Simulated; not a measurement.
# BYbRh3, PBE with spin-orbit coupling: a self-consistent calculation at fixed positions

Program: an electronic-structure code (development build), plane waves with its own PAW datasets. The cell matches entry 1511320 of the Crystallography Open Database, at 1.025 times its volume per atom.

## Input

Lengths are in Å, energies in eV and positions fractional. Keys for the starting density, mixing and convergence are left out.

```yaml
crystal:
  lattice:
    - [4.17386369, 0.0, 0.0]
    - [0.0, 4.17386369, 0.0]
    - [0.0, 0.0, 4.17386369]
  atoms:
    - { symbol: B, position: [0.5, 0.5, 0.5] }
    - { symbol: Yb, position: [0.0, 0.0, 0.0], spin: 1, spin_axis: [0.78973, 0.51936, -0.32649] }
    - { symbol: Rh, position: [0.0, 0.5, 0.5], spin: 1, spin_axis: [0.78973, 0.51936, -0.32649] }
    - { symbol: Rh, position: [0.5, 0.0, 0.5], spin: 1, spin_axis: [0.78973, 0.51936, -0.32649] }
    - { symbol: Rh, position: [0.5, 0.5, 0.0], spin: 1, spin_axis: [0.78973, 0.51936, -0.32649] }
kpoints:
  mp_grid: { grid: [4, 4, 4], shift: [0.5, 0.5, 0.5] }
magnetization:
  noncollinear: true
  spin_orbit: true
scf:
  occupations: { method: fermi_dirac }
hamiltonian:
  pseudopotentials: { kind: paw_fr }
  xc: pbe
basis:
  ecutwfc: 420
```

## Result

- Free energy: -33184.2088 eV per cell, -6636.8418 eV per atom (its zero depends on the PAW datasets)
- Energy extrapolated to zero smearing: -33184.0644 eV per cell
- Valence electrons: 78
- k-points at the start of the run: 32
- Spin: spinor wavefunctions
- Total spin moment of the cell: about (0.2, 0.2, -0.1) μB

Electrons near each atom are the smooth valence density's integral over a sphere (radii in Å: B 1.15, Yb 1.40, Rh 1.40). The spheres may overlap, only waves up to 11 Å⁻¹ are summed, and the values aren't ionic charges. The spin moments are the program's own, under a smooth weight round each atom that overlaps its neighbours', so an atom can show some of a neighbour's spin and they needn't add up to the total.

| Atom | Electrons | Spin moment (x, y, z), μB |
|---|---|---|
| B 1 | 3.47 | 0.00, 0.00, 0.00 |
| Yb 2 | 22.12 | 0.17, 0.14, -0.10 |
| Rh 3 | 16.46 | 0.01, 0.01, -0.01 |
| Rh 4 | 16.46 | 0.01, 0.01, -0.01 |
| Rh 5 | 16.46 | 0.01, 0.01, -0.01 |

Long-wave Fourier components of the smooth valence density, as its integral over the cell times exp(-iG·r), in electrons:

| h k l | d, Å | Re | Im |
|---|---|---|---|
| 0 0 1 | 4.174 | 4.01 | 0.00 |
| 0 1 0 | 4.174 | 4.01 | 0.00 |
| 1 0 0 | 4.174 | 4.01 | 0.00 |
| 0 1 1 | 2.951 | 6.94 | 0.00 |
| 0 1 -1 | 2.951 | 6.94 | 0.00 |
| 1 0 1 | 2.951 | 6.94 | 0.00 |
| 1 0 -1 | 2.951 | 6.94 | 0.00 |
| 1 1 0 | 2.951 | 6.94 | 0.00 |
| 1 -1 0 | 2.951 | 6.94 | 0.00 |
| 1 1 1 | 2.410 | 38.8 | 0.00 |
| 1 1 -1 | 2.410 | 38.8 | 0.00 |
| 1 -1 1 | 2.410 | 38.8 | 0.00 |
| 1 -1 -1 | 2.410 | 38.8 | 0.00 |
| 0 0 2 | 2.087 | 34.2 | 0.00 |

This state isn't known to be the ground state.
